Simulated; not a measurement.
# Cr2Te2, LDA +U: a self-consistent calculation at fixed positions

Program: an electronic-structure code (development build), plane waves with its own PAW datasets. The cell matches entry 9008891 of the Crystallography Open Database, at 1.030 times its volume per atom.

## Input

Lengths are in Å, energies in eV and positions fractional. Keys for the starting density, mixing and convergence are left out.

```yaml
crystal:
  lattice:
    - [4.02106717, 0.0, 0.0]
    - [-2.01053358, 3.48234921, 0.0]
    - [0.0, 0.0, 6.27351122]
  atoms:
    - { symbol: Cr, position: [0.0, 0.0, 0.0], spin: 3, spin_axis: [0.3366, 0.93524, 0.10971] }
    - { symbol: Cr, position: [0.0, 0.0, 0.5], spin: 3, spin_axis: [0.70809, 0.69, -0.15006] }
    - { symbol: Te, position: [0.33333, 0.66667, 0.25] }
    - { symbol: Te, position: [0.66666, 0.33333, 0.75] }
kpoints:
  mp_grid: { grid: [5, 5, 3], shift: [0.0, 0.0, 0.5] }
magnetization:
  noncollinear: true
  spin_orbit: false
scf:
  occupations: { method: fermi_dirac }
hamiltonian:
  pseudopotentials: { kind: paw }
  xc: lda
  hubbard:
    projectors: all-electron-ortho-atomic
    sites: [{ species: Cr, l: d, u_eff: 6.53 }]
basis:
  ecutwfc: 420
```

## Result

- Free energy: -20294.8735 eV per cell, -5073.7184 eV per atom (its zero depends on the PAW datasets)
- Energy extrapolated to zero smearing: -20294.8464 eV per cell
- Valence electrons: 60
- k-points at the start of the run: 38
- Spin: spinor wavefunctions
- Total spin moment of the cell: about (4.3, 6.7, -0.2) μB

Electrons near each atom are the smooth valence density's integral over a sphere (radii in Å: Cr 1.40, Te 1.40). The spheres may overlap, only waves up to 11 Å⁻¹ are summed, and the values aren't ionic charges. The spin moments are the program's own, under a smooth weight round each atom that overlaps its neighbours', so an atom can show some of a neighbour's spin and they needn't add up to the total.

| Atom | Electrons | Spin moment (x, y, z), μB |
|---|---|---|
| Cr 1 | 13.17 | 1.98, 3.09, -0.08 |
| Cr 2 | 13.17 | 1.98, 3.08, -0.08 |
| Te 3 | 14.28 | -0.10, -0.16, 0.00 |
| Te 4 | 14.28 | -0.10, -0.16, 0.00 |

Eigenvalues of the Hubbard occupation matrices (spin and orbital together):

- Cr 1 3d: 0.02 0.02 0.03 0.10 0.10 0.88 0.88 0.98 0.99 0.99
- Cr 2 3d: 0.02 0.02 0.03 0.10 0.10 0.88 0.88 0.98 0.99 0.99

Long-wave Fourier components of the smooth valence density, as its integral over the cell times exp(-iG·r), in electrons:

| h k l | d, Å | Re | Im |
|---|---|---|---|
| 0 1 0 | 3.482 | 9.97 | 0.00 |
| 1 0 0 | 3.482 | 9.97 | 0.00 |
| 1 -1 0 | 3.482 | 9.97 | 0.00 |
| 0 0 2 | 3.137 | -0.14 | 0.00 |
| 0 1 1 | 3.045 | 16.5 | 0.00 |
| 0 1 -1 | 3.045 | -16.5 | 0.00 |
| 1 0 1 | 3.045 | -16.5 | 0.00 |
| 1 0 -1 | 3.045 | 16.5 | 0.00 |
| 1 -1 1 | 3.045 | 16.5 | 0.00 |
| 1 -1 -1 | 3.045 | -16.5 | 0.00 |
| 0 1 2 | 2.331 | 22.9 | 0.00 |
| 0 1 -2 | 2.331 | 22.9 | 0.00 |
| 1 0 2 | 2.331 | 22.9 | 0.00 |
| 1 0 -2 | 2.331 | 22.9 | 0.00 |

This state isn't known to be the ground state.
